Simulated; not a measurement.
# Sn4Lu4Ag4, a composed functional: a self-consistent calculation at fixed positions

Program: an electronic-structure code (development build), plane waves with its own PAW datasets. The cell is a slab in vacuum. It was generated, and needn't be a real material.

## Input

Lengths are in Å, energies in eV and positions fractional. Keys for the starting density, mixing and convergence are left out.

```yaml
crystal:
  lattice:
    - [4.608067, 0.0, 0.0]
    - [-2.204481, 3.954439, 0.0]
    - [0.0, 0.0, 26.118373]
  atoms:
    - { symbol: Sn, position: [0.275207, 0.601088, 0.063607] }
    - { symbol: Sn, position: [0.402369, 0.756919, 0.306094] }
    - { symbol: Sn, position: [0.619138, 0.289378, 0.188074] }
    - { symbol: Sn, position: [0.707752, 0.418683, 0.471661] }
    - { symbol: Lu, position: [0.948033, 0.962637, 0.24586] }
    - { symbol: Lu, position: [0.977537, 0.992472, 0.523858] }
    - { symbol: Lu, position: [0.001265, 0.997148, 0.099795] }
    - { symbol: Lu, position: [0.057919, 0.117527, 0.383378] }
    - { symbol: Ag, position: [0.332813, 0.647937, 0.16484] }
    - { symbol: Ag, position: [0.387188, 0.743128, 0.439177] }
    - { symbol: Ag, position: [0.57223, 0.324674, 0.025997] }
    - { symbol: Ag, position: [0.724034, 0.356077, 0.295302] }
kpoints:
  mp_grid: { grid: [5, 5, 1], shift: [0.5, 0.5, 0.0] }
magnetization:
  spin_polarized: false
scf:
  occupations: { method: fermi_dirac, width: 0.0805 }
  lower_state_search: "off"
hamiltonian:
  pseudopotentials: { kind: paw }
  xc: { exchange: r2scan, correlation: pbe }
basis:
  ecutwfc: 500
```

## Result

- Free energy: -113532.2066 eV per cell, -9461.0172 eV per atom (its zero depends on the PAW datasets)
- Energy extrapolated to zero smearing: -113532.1353 eV per cell
- Valence electrons: 232
- k-points at the start of the run: 13
- Spin: not polarised

Electrons near each atom are the smooth valence density's integral over a sphere (radii in Å: Sn 1.40, Lu 1.40, Ag 1.40). The spheres may overlap, only waves up to 11 Å⁻¹ are summed, and the values aren't ionic charges.

| Atom | Electrons |
|---|---|
| Sn 1 | 12.69 |
| Sn 2 | 12.57 |
| Sn 3 | 12.49 |
| Sn 4 | 12.51 |
| Lu 5 | 23.02 |
| Lu 6 | 22.76 |
| Lu 7 | 22.97 |
| Lu 8 | 22.70 |
| Ag 9 | 18.34 |
| Ag 10 | 18.22 |
| Ag 11 | 18.10 |
| Ag 12 | 18.46 |

Long-wave Fourier components of the smooth valence density, as the integral over the cell of the density times exp(-iG·r), in electrons:

| h k l | d, Å | Re | Im |
|---|---|---|---|
| 0 0 1 | 26.118 | -17.2 | -131 |
| 0 0 2 | 13.059 | 17.7 | -12.5 |
| 0 0 3 | 8.706 | -19.4 | -28.8 |
| 0 0 4 | 6.530 | 24.4 | -17.5 |
| 0 0 5 | 5.224 | -20.7 | -24.5 |
| 0 0 6 | 4.353 | -4.18 | -7.93 |
| 1 0 0 | 4.025 | 21.7 | 1.36 |
| 1 0 1 | 3.978 | -20.5 | -16.0 |
| 1 0 -1 | 3.978 | -21.2 | 1.89 |
| 0 1 0 | 3.954 | 28.3 | -4.03 |
| 1 -1 0 | 3.938 | 33.9 | 8.20 |
| 0 1 1 | 3.910 | -21.2 | -18.1 |
| 0 1 -1 | 3.910 | -21.5 | 8.05 |
| 1 -1 1 | 3.894 | 1.05 | -21.0 |

This state isn't known to be the ground state.
